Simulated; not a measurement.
# Se6P2Ag2, PBE: a self-consistent calculation at fixed positions

Program: an electronic-structure code (development build), plane waves with its own PAW datasets. The cell is a known structure type with other elements put in, then strained and with its atoms displaced. It was generated, and needn't be a real material.

## Input

Lengths are in Å, energies in eV and positions fractional. Keys for the starting density, mixing and convergence are left out.

```yaml
crystal:
  lattice:
    - [5.866813, 3.861519, 0.027407]
    - [5.795111, -3.74666, 0.038175]
    - [1.565687, -3.779716, -5.617353]
  atoms:
    - { symbol: Se, position: [0.156527, 0.13829, 0.052653] }
    - { symbol: Se, position: [0.810396, 0.860909, 0.971972] }
    - { symbol: P, position: [0.327664, 0.959252, 0.406107] }
    - { symbol: P, position: [0.629656, 0.096911, 0.574536] }
    - { symbol: Se, position: [0.271949, 0.206706, 0.497401] }
    - { symbol: Se, position: [0.733723, 0.777698, 0.508898] }
    - { symbol: Se, position: [0.297309, 0.608558, 0.643324] }
    - { symbol: Se, position: [0.693568, 0.369405, 0.340605] }
    - { symbol: Ag, position: [0.251994, 0.734942, 0.012835] }
    - { symbol: Ag, position: [0.709713, 0.265146, 0.022555] }
kpoints:
  mp_grid: { grid: [3, 4, 3], shift: [0.0, 0.0, 0.5] }
magnetization:
  spin_polarized: false
scf:
  occupations: { method: gaussian, width: 0.093 }
  lower_state_search: "off"
hamiltonian:
  pseudopotentials: { kind: paw }
  xc: pbe
basis:
  ecutwfc: 420
```

## Result

- Free energy: -49506.1252 eV per cell, -4950.6125 eV per atom (its zero depends on the PAW datasets)
- Energy extrapolated to zero smearing: -49506.1252 eV per cell
- Valence electrons: 144
- k-points at the start of the run: 19
- Spin: not polarised

Electrons near each atom are the smooth valence density's integral over a sphere (radii in Å: Se 1.40, P 1.39, Ag 1.40). The spheres may overlap, only waves up to 11 Å⁻¹ are summed, and the values aren't ionic charges.

| Atom | Electrons |
|---|---|
| Se 1 | 15.22 |
| Se 2 | 14.99 |
| P 3 | 5.40 |
| P 4 | 5.14 |
| Se 5 | 15.41 |
| Se 6 | 14.98 |
| Se 7 | 14.95 |
| Se 8 | 15.21 |
| Ag 9 | 17.87 |
| Ag 10 | 17.94 |

Long-wave Fourier components of the smooth valence density, as its integral over the cell times exp(-iG·r), in electrons:

| h k l | d, Å | Re | Im |
|---|---|---|---|
| 1 0 0 | 5.938 | -8.12 | 0.09 |
| 0 1 1 | 5.839 | -7.15 | -0.76 |
| 0 0 1 | 5.632 | 9.85 | -6.45 |
| 1 1 0 | 5.616 | 18.0 | 4.52 |
| 1 0 -1 | 5.199 | 7.52 | 2.93 |
| 0 1 0 | 5.152 | 6.76 | -2.01 |
| 1 1 1 | 4.649 | 16.1 | -3.45 |
| 1 -1 -1 | 3.804 | 2.97 | -1.97 |
| 1 1 -1 | 3.531 | 47.5 | 6.59 |
| 2 1 0 | 3.483 | -26.3 | -5.77 |
| 1 0 1 | 3.475 | 27.5 | 1.93 |
| 0 1 2 | 3.449 | 27.9 | 3.79 |
| 1 2 1 | 3.428 | -12.3 | 2.00 |
| 2 0 -1 | 3.175 | 11.4 | -11.2 |

This state isn't known to be the ground state.
